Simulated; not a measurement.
# Na4Ag2Sb2, PBE: a self-consistent calculation at fixed positions

Program: an electronic-structure code (development build), plane waves with its own PAW datasets. The cell matches entry 7209348 of the Crystallography Open Database, at 0.988 times its volume per atom.

## Input

Lengths are in Å, energies in eV and positions fractional. Keys for the starting density, mixing and convergence are left out.

```yaml
crystal:
  lattice:
    - [4.627384, 3.935666, 0.0]
    - [4.627384, -3.935666, 0.0]
    - [0.0, 0.0, -5.749868]
  atoms:
    - { symbol: Na, position: [0.6752, 0.9706, 0.75] }
    - { symbol: Na, position: [0.3248, 0.0294, 0.25] }
    - { symbol: Na, position: [0.9706, 0.6752, 0.25] }
    - { symbol: Na, position: [0.0294, 0.3248, 0.75] }
    - { symbol: Ag, position: [0.5, 0.5, 0.0] }
    - { symbol: Ag, position: [0.5, 0.5, 0.5] }
    - { symbol: Sb, position: [0.2127, 0.7873, 0.75] }
    - { symbol: Sb, position: [0.7873, 0.2127, 0.25] }
kpoints:
  mp_grid: { grid: [3, 3, 3], shift: [0.0, 0.0, 0.5] }
magnetization:
  spin_polarized: false
scf:
  occupations: { method: fermi_dirac }
  lower_state_search: "off"
hamiltonian:
  pseudopotentials: { kind: paw }
  xc: pbe
basis:
  ecutwfc: 420
```

## Result

- Free energy: -34098.7466 eV per cell, -4262.3433 eV per atom (its zero depends on the PAW datasets)
- Energy extrapolated to zero smearing: -34098.7457 eV per cell
- Valence electrons: 104
- k-points at the start of the run: 8
- Spin: not polarised

Electrons near each atom are the smooth valence density's integral over a sphere (radii in Å: Na 1.40, Ag 1.40, Sb 1.40). The spheres may overlap, only waves up to 11 Å⁻¹ are summed, and the values aren't ionic charges.

| Atom | Electrons |
|---|---|
| Na 1 | 8.24 |
| Na 2 | 8.24 |
| Na 3 | 8.24 |
| Na 4 | 8.24 |
| Ag 5 | 18.10 |
| Ag 6 | 18.10 |
| Sb 7 | 13.20 |
| Sb 8 | 13.20 |

Long-wave Fourier components of the smooth valence density, as its integral over the cell times exp(-iG·r), in electrons:

| h k l | d, Å | Re | Im |
|---|---|---|---|
| 0 1 0 | 5.996 | -19.4 | 0.00 |
| 1 0 0 | 5.996 | -19.4 | 0.00 |
| 1 1 0 | 4.627 | 36.6 | 0.00 |
| 0 1 1 | 4.150 | -11.2 | 0.00 |
| 0 1 -1 | 4.150 | 11.2 | 0.00 |
| 1 0 1 | 4.150 | 11.2 | 0.00 |
| 1 0 -1 | 4.150 | -11.2 | 0.00 |
| 1 -1 0 | 3.936 | 1.94 | 0.00 |
| 1 -1 1 | 3.248 | -17.6 | 0.00 |
| 1 -1 -1 | 3.248 | 17.6 | 0.00 |
| 0 2 0 | 2.998 | 14.0 | 0.00 |
| 2 0 0 | 2.998 | 14.0 | 0.00 |
| 0 0 2 | 2.875 | -18.8 | 0.00 |
| 1 2 0 | 2.872 | -35.8 | 0.00 |

This state isn't known to be the ground state.
